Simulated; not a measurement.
# Yb2, PBE: a self-consistent calculation at fixed positions

Program: an electronic-structure code (development build), plane waves with its own PAW datasets. The system is an isolated atom, molecule or cluster in a periodic box.

## Input

Lengths are in Å, energies in eV and positions fractional. Keys for the starting density, mixing and convergence are left out.

```yaml
crystal:
  lattice:
    - [6.40583, 0.0, 0.0]
    - [0.0, 9.020296, 0.0]
    - [0.0, 0.0, 11.136483]
  atoms:
    - { symbol: Yb, position: [0.831123, 0.033839, 0.381995] }
    - { symbol: Yb, position: [0.766285, 0.745961, 0.129106] }
kpoints:
  mp_grid: { grid: [1, 1, 1], shift: [0.0, 0.0, 0.0] }
magnetization:
  spin_polarized: false
scf:
  occupations: { method: fermi_dirac }
  lower_state_search: "off"
hamiltonian:
  pseudopotentials: { kind: paw }
  xc: pbe
basis:
  ecutwfc: 420
```

## Result

- Free energy: -27587.2795 eV per cell, -13793.6398 eV per atom (its zero depends on the PAW datasets)
- Energy extrapolated to zero smearing: -27587.2712 eV per cell
- Valence electrons: 48
- k-points at the start of the run: 1
- Spin: not polarised

Electrons near each atom are the smooth valence density's integral over a sphere (radii in Å: Yb 1.40). The spheres may overlap, only waves up to 11 Å⁻¹ are summed, and the values aren't ionic charges.

| Atom | Electrons |
|---|---|
| Yb 1 | 21.95 |
| Yb 2 | 21.95 |

Long-wave Fourier components of the smooth valence density, as its integral over the cell times exp(-iG·r), in electrons:

| h k l | d, Å | Re | Im |
|---|---|---|---|
| 0 0 1 | 11.136 | -1.13 | -32.3 |
| 0 1 0 | 9.020 | 21.6 | 17.9 |
| 0 1 1 | 7.009 | -3.41 | 4.43 |
| 0 1 -1 | 7.009 | -29.0 | 32.6 |
| 1 0 0 | 6.406 | 12.6 | 39.9 |
| 0 0 2 | 5.568 | 0.78 | -0.05 |
| 1 0 1 | 5.553 | 21.3 | -7.55 |
| 1 0 -1 | 5.553 | -33.3 | 9.25 |
| 1 1 0 | 5.223 | -6.91 | 17.0 |
| 1 -1 0 | 5.223 | 26.3 | 17.0 |
| 0 1 2 | 4.738 | 25.9 | 18.6 |
| 0 1 -2 | 4.738 | -22.5 | -21.5 |
| 1 1 1 | 4.729 | -12.1 | -4.42 |
| 1 1 -1 | 4.729 | -34.7 | -15.5 |

This state isn't known to be the ground state.
